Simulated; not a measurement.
# O3TiEr, a composed functional: a self-consistent calculation at fixed positions

Program: an electronic-structure code (development build), plane waves with its own PAW datasets. The cell is a known structure type with other elements put in, at an estimated volume. It was generated, and needn't be a real material.

## Input

Lengths are in Å, energies in eV and positions fractional. Keys for the starting density, mixing and convergence are left out.

```yaml
crystal:
  lattice:
    - [3.76962475, 0.0, 0.0]
    - [0.0, 3.76962475, 0.0]
    - [0.0, 0.0, 3.76962475]
  atoms:
    - { symbol: O, position: [0.5, 0.5, 0.0] }
    - { symbol: O, position: [0.0, 0.5, 0.5] }
    - { symbol: O, position: [0.5, 0.0, 0.5] }
    - { symbol: Ti, position: [0.5, 0.5, 0.5], spin: 1.0 }
    - { symbol: Er, position: [0.0, 0.0, 0.0], spin: -3.0 }
kpoints:
  mp_grid: { grid: [3, 3, 3], shift: [0, 0, 0] }
magnetization:
  spin_polarized: true
scf:
  occupations: { method: fermi_dirac }
hamiltonian:
  pseudopotentials: { kind: paw }
  xc: { exchange: pbe, correlation: pbe, exx: { coeff: 0.324 } }
basis:
  ecutwfc: 420
```

## Result

The hybrid ran on the mesh above. Its free energy and density were then corrected to a 5×5×5 mesh, by adding the change that a PBE run showed between the two meshes.

- Free energy: -16293.4148 eV per cell, -3258.6830 eV per atom (its zero depends on the PAW datasets)
- Valence electrons: 52
- Spin: collinear
- Total spin moment of the cell: about -2.5 μB

Electrons near each atom are the smooth valence density's integral over a sphere (radii in Å: O 0.95, Ti 1.40, Er 1.40). The spheres may overlap, only waves up to 11 Å⁻¹ are summed, and the values aren't ionic charges. The spin moments are the program's own, from other spheres that don't overlap.

| Atom | Electrons | Spin moment, μB |
|---|---|---|
| O 1 | 5.87 | 0.01 |
| O 2 | 5.87 | 0.01 |
| O 3 | 5.87 | 0.01 |
| Ti 4 | 12.90 | -0.04 |
| Er 5 | 19.77 | -2.62 |

Long-wave Fourier components of the smooth valence density, as the integral over the cell of the density times exp(-iG·r), in electrons:

| h k l | d, Å | Re | Im |
|---|---|---|---|
| 0 0 1 | 3.770 | 2.87 | 0.00 |
| 0 1 0 | 3.770 | 2.87 | 0.00 |
| 1 0 0 | 3.770 | 2.88 | 0.00 |
| 0 1 1 | 2.666 | 15.7 | 0.00 |
| 0 1 -1 | 2.666 | 15.7 | 0.00 |
| 1 0 1 | 2.666 | 15.7 | 0.00 |
| 1 0 -1 | 2.666 | 15.7 | 0.00 |
| 1 1 0 | 2.666 | 15.7 | 0.00 |
| 1 -1 0 | 2.666 | 15.7 | 0.00 |
| 1 1 1 | 2.176 | 16.2 | 0.00 |
| 1 1 -1 | 2.176 | 16.2 | 0.00 |
| 1 -1 1 | 2.176 | 16.3 | 0.00 |
| 1 -1 -1 | 2.176 | 16.3 | 0.00 |
| 0 0 2 | 1.885 | 22.3 | 0.00 |

This state isn't known to be the ground state. The atoms' spin moments are those before the correction to the finer mesh. A hybrid can settle in a wrong state on a partly filled d or f shell, so these values are doubtful.
